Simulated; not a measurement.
# Tl4Se4, r2SCAN: a self-consistent calculation at fixed positions

Program: an electronic-structure code (development build), plane waves with its own PAW datasets. The cell is strained, with displaced atoms. It was generated, and needn't be a real material.

## Input

Lengths are in Å, energies in eV and positions fractional. Keys for the starting density, mixing and convergence are left out.

```yaml
crystal:
  lattice:
    - [-4.034989, 4.034246, 3.540514]
    - [4.031694, -4.03799, 3.541028]
    - [4.048814, 4.051815, -3.544803]
  atoms:
    - { symbol: Tl, position: [0.294081, 0.269766, 0.009361] }
    - { symbol: Tl, position: [0.785509, 0.768917, 0.016866] }
    - { symbol: Tl, position: [0.778282, 0.280642, 0.526498] }
    - { symbol: Tl, position: [0.250927, 0.754037, 0.492745] }
    - { symbol: Se, position: [0.649922, 0.172617, 0.858758] }
    - { symbol: Se, position: [0.182732, 0.307148, 0.480688] }
    - { symbol: Se, position: [0.331839, 0.828491, 0.132991] }
    - { symbol: Se, position: [0.838939, 0.679629, 0.532131] }
kpoints:
  mp_grid: { grid: [4, 4, 3], shift: [0.5, 0.5, 0.5] }
magnetization:
  spin_polarized: false
scf:
  occupations: { method: fermi_dirac }
  lower_state_search: "off"
hamiltonian:
  pseudopotentials: { kind: paw }
  xc: r2scan
basis:
  ecutwfc: 500
```

## Result

- Free energy: -67749.5206 eV per cell, -8468.6901 eV per atom (its zero depends on the PAW datasets)
- Energy extrapolated to zero smearing: -67749.5151 eV per cell
- Valence electrons: 116
- k-points at the start of the run: 24
- Spin: not polarised

Electrons near each atom are the smooth valence density's integral over a sphere (radii in Å: Tl 1.40, Se 1.40). The spheres may overlap, only waves up to 11 Å⁻¹ are summed, and the values aren't ionic charges.

| Atom | Electrons |
|---|---|
| Tl 1 | 11.15 |
| Tl 2 | 11.16 |
| Tl 3 | 11.27 |
| Tl 4 | 11.26 |
| Se 5 | 14.96 |
| Se 6 | 14.90 |
| Se 7 | 14.89 |
| Se 8 | 15.02 |

Long-wave Fourier components of the smooth valence density, as the integral over the cell of the density times exp(-iG·r), in electrons:

| h k l | d, Å | Re | Im |
|---|---|---|---|
| 0 0 1 | 5.726 | -9.39 | 1.12 |
| 1 -1 0 | 5.706 | -10.7 | -6.70 |
| 0 1 -1 | 5.330 | 3.69 | 1.60 |
| 1 0 -1 | 5.328 | -1.64 | 0.68 |
| 1 0 0 | 5.325 | -0.75 | -1.83 |
| 0 1 0 | 5.323 | 0.49 | -0.33 |
| 1 -1 1 | 4.043 | 7.67 | -3.87 |
| 1 -1 -1 | 4.040 | -1.78 | 1.23 |
| 1 1 -1 | 3.541 | 16.4 | 7.80 |
| 0 1 -2 | 3.225 | -35.3 | -0.63 |
| 1 0 -2 | 3.224 | 21.8 | 0.22 |
| 1 0 1 | 3.222 | -39.0 | 0.02 |
| 0 1 1 | 3.221 | 30.7 | -0.05 |
| 1 -2 1 | 3.217 | 32.5 | -3.39 |

This state isn't known to be the ground state.
